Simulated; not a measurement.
# Mg4Sr4Sn4, PBE with spin-orbit coupling: a self-consistent calculation at fixed positions

Program: an electronic-structure code (development build), plane waves with its own PAW datasets. The cell is a known structure type with other elements put in, at an estimated volume. It was generated, and needn't be a real material.

## Input

Lengths are in Å, energies in eV and positions fractional. Keys for the starting density, mixing and convergence are left out.

```yaml
crystal:
  lattice:
    - [8.166971, 0.0, 0.0]
    - [0.0, 4.841996, 0.0]
    - [0.0, 0.0, 9.08134]
  atoms:
    - { symbol: Mg, position: [0.648, 0.25, 0.061] }
    - { symbol: Mg, position: [0.852, 0.75, 0.561] }
    - { symbol: Mg, position: [0.148, 0.25, 0.439] }
    - { symbol: Mg, position: [0.352, 0.75, 0.939] }
    - { symbol: Sr, position: [0.518, 0.25, 0.683] }
    - { symbol: Sr, position: [0.982, 0.75, 0.183] }
    - { symbol: Sr, position: [0.018, 0.25, 0.817] }
    - { symbol: Sr, position: [0.482, 0.75, 0.317] }
    - { symbol: Sn, position: [0.268, 0.25, 0.114] }
    - { symbol: Sn, position: [0.232, 0.75, 0.614] }
    - { symbol: Sn, position: [0.768, 0.25, 0.386] }
    - { symbol: Sn, position: [0.732, 0.75, 0.886] }
kpoints:
  mp_grid: { grid: [3, 4, 2], shift: [0.5, 0.0, 0.5] }
magnetization:
  noncollinear: true
  spin_orbit: true
scf:
  occupations: { method: gaussian, width: 0.1292 }
hamiltonian:
  pseudopotentials: { kind: paw_fr }
  xc: pbe
basis:
  ecutwfc: 420
```

## Result

- Free energy: -45986.8759 eV per cell, -3832.2397 eV per atom (its zero depends on the PAW datasets)
- Energy extrapolated to zero smearing: -45986.8703 eV per cell
- Valence electrons: 136
- k-points at the start of the run: 6
- Spin: spinor wavefunctions, with every site's spin moment under 0.01 μB

Electrons near each atom are the smooth valence density's integral over a sphere (radii in Å: Mg 1.40, Sr 1.40, Sn 1.40). The spheres may overlap, only waves up to 11 Å⁻¹ are summed, and the values aren't ionic charges.

| Atom | Electrons |
|---|---|
| Mg 1 | 8.84 |
| Mg 2 | 8.84 |
| Mg 3 | 8.84 |
| Mg 4 | 8.84 |
| Sr 5 | 8.03 |
| Sr 6 | 8.03 |
| Sr 7 | 8.03 |
| Sr 8 | 8.03 |
| Sn 9 | 12.34 |
| Sn 10 | 12.34 |
| Sn 11 | 12.34 |
| Sn 12 | 12.34 |

Long-wave Fourier components of the smooth valence density, as its integral over the cell times exp(-iG·r), in electrons:

| h k l | d, Å | Re | Im |
|---|---|---|---|
| 1 0 1 | 6.072 | -11.1 | 0.00 |
| 1 0 -1 | 6.072 | -11.1 | 0.00 |
| 0 0 2 | 4.541 | 12.0 | 0.00 |
| 0 1 1 | 4.273 | -16.5 | 0.00 |
| 0 1 -1 | 4.273 | 16.5 | 0.00 |
| 2 0 0 | 4.083 | -24.9 | 0.00 |
| 1 0 2 | 3.969 | -20.3 | 0.00 |
| 1 0 -2 | 3.969 | 20.3 | 0.00 |
| 1 1 1 | 3.786 | -7.34 | 0.00 |
| 1 1 -1 | 3.786 | -7.34 | 0.00 |
| 1 -1 1 | 3.786 | 7.34 | 0.00 |
| 1 -1 -1 | 3.786 | 7.34 | 0.00 |
| 2 0 1 | 3.724 | -0.56 | 0.00 |
| 2 0 -1 | 3.724 | 0.56 | 0.00 |

This state isn't known to be the ground state.
